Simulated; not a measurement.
# Ag12Pb4S4Cu, r2SCAN: a self-consistent calculation at fixed positions

Program: an electronic-structure code (development build), plane waves with its own PAW datasets. The cell is a crystal's, with a point defect. It was generated, and needn't be a real material.

## Input

Lengths are in Å, energies in eV and positions fractional. Keys for the starting density, mixing and convergence are left out.

```yaml
crystal:
  lattice:
    - [4.842368, -0.053124, -4.806166]
    - [8.0e-05, 9.767298, 0.106328]
    - [4.876881, 0.053204, 4.840679]
  atoms:
    - { symbol: Ag, position: [0.264338, 0.196085, 0.240342] }
    - { symbol: Ag, position: [0.209113, 0.690417, 0.278159] }
    - { symbol: Ag, position: [0.753292, 0.205232, 0.765278] }
    - { symbol: Ag, position: [0.755859, 0.695224, 0.756313] }
    - { symbol: Ag, position: [0.337531, 0.253301, 0.706886] }
    - { symbol: Ag, position: [0.284356, 0.718133, 0.695944] }
    - { symbol: Ag, position: [0.799879, 0.253289, 0.202537] }
    - { symbol: Ag, position: [0.8261, 0.766029, 0.190161] }
    - { symbol: Ag, position: [0.456919, 0.005273, 0.950721] }
    - { symbol: Ag, position: [0.424489, 0.501089, 0.953618] }
    - { symbol: Ag, position: [0.944168, 0.016932, 0.486802] }
    - { symbol: Ag, position: [0.933618, 0.513699, 0.480548] }
    - { symbol: Pb, position: [0.994483, 0.005471, 0.002889] }
    - { symbol: Pb, position: [0.98421, 0.496993, 0.009132] }
    - { symbol: Pb, position: [0.543913, 0.981158, 0.528671] }
    - { symbol: Pb, position: [0.502973, 0.506916, 0.469657] }
    - { symbol: S, position: [0.995422, 0.270865, 0.537142] }
    - { symbol: S, position: [0.998659, 0.767583, 0.553342] }
    - { symbol: S, position: [0.488182, 0.236571, 0.008791] }
    - { symbol: S, position: [0.515106, 0.772106, 0.038619] }
    - { symbol: Cu, position: [0.566952, 0.228593, 0.431078] }
kpoints:
  mp_grid: { grid: [3, 2, 3], shift: [0.5, 0.5, 0.0] }
magnetization:
  spin_polarized: false
scf:
  occupations: { method: cold, width: 0.054 }
  lower_state_search: "off"
hamiltonian:
  pseudopotentials: { kind: paw }
  xc: r2scan
total_charge: 2
basis:
  ecutwfc: 500
```

## Result

- Free energy: -149203.0997 eV per cell, -7104.9095 eV per atom (its zero depends on the PAW datasets)
- Energy extrapolated to zero smearing: -149203.0988 eV per cell
- Valence electrons: 325
- k-points at the start of the run: 9
- Spin: not polarised

Electrons near each atom are the smooth valence density's integral over a sphere (radii in Å: Ag 1.40, Pb 1.40, S 1.32, Cu 1.40). The spheres may overlap, only waves up to 11 Å⁻¹ are summed, and the values aren't ionic charges.

| Atom | Electrons |
|---|---|
| Ag 1 | 18.14 |
| Ag 2 | 18.01 |
| Ag 3 | 18.18 |
| Ag 4 | 18.11 |
| Ag 5 | 18.14 |
| Ag 6 | 18.09 |
| Ag 7 | 18.14 |
| Ag 8 | 18.05 |
| Ag 9 | 18.16 |
| Ag 10 | 17.90 |
| Ag 11 | 18.02 |
| Ag 12 | 18.04 |
| Pb 13 | 11.88 |
| Pb 14 | 11.89 |
| Pb 15 | 11.99 |
| Pb 16 | 11.92 |
| S 17 | 5.38 |
| S 18 | 5.59 |
| S 19 | 5.68 |
| S 20 | 5.32 |
| Cu 21 | 18.89 |

Long-wave Fourier components of the smooth valence density, as its integral over the cell times exp(-iG·r), in electrons:

| h k l | d, Å | Re | Im |
|---|---|---|---|
| 0 1 0 | 9.765 | -0.81 | -18.7 |
| 0 0 1 | 6.871 | -15.6 | 0.09 |
| 1 0 0 | 6.822 | -11.5 | 13.9 |
| 0 1 1 | 5.661 | -4.59 | 8.04 |
| 1 -1 0 | 5.634 | -12.7 | -17.5 |
| 0 1 -1 | 5.579 | 9.09 | 9.68 |
| 1 1 0 | 5.552 | 4.34 | 36.1 |
| 0 2 0 | 4.883 | -40.4 | -49.6 |
| 1 0 1 | 4.859 | -12.4 | -35.3 |
| 1 0 -1 | 4.822 | -11.9 | 18.2 |
| 1 -1 -1 | 4.362 | 20.0 | 8.70 |
| 1 -1 1 | 4.351 | 1.36 | 11.8 |
| 1 1 1 | 4.351 | -6.66 | -16.1 |
| 1 1 -1 | 4.287 | -16.6 | -11.9 |

This state isn't known to be the ground state.
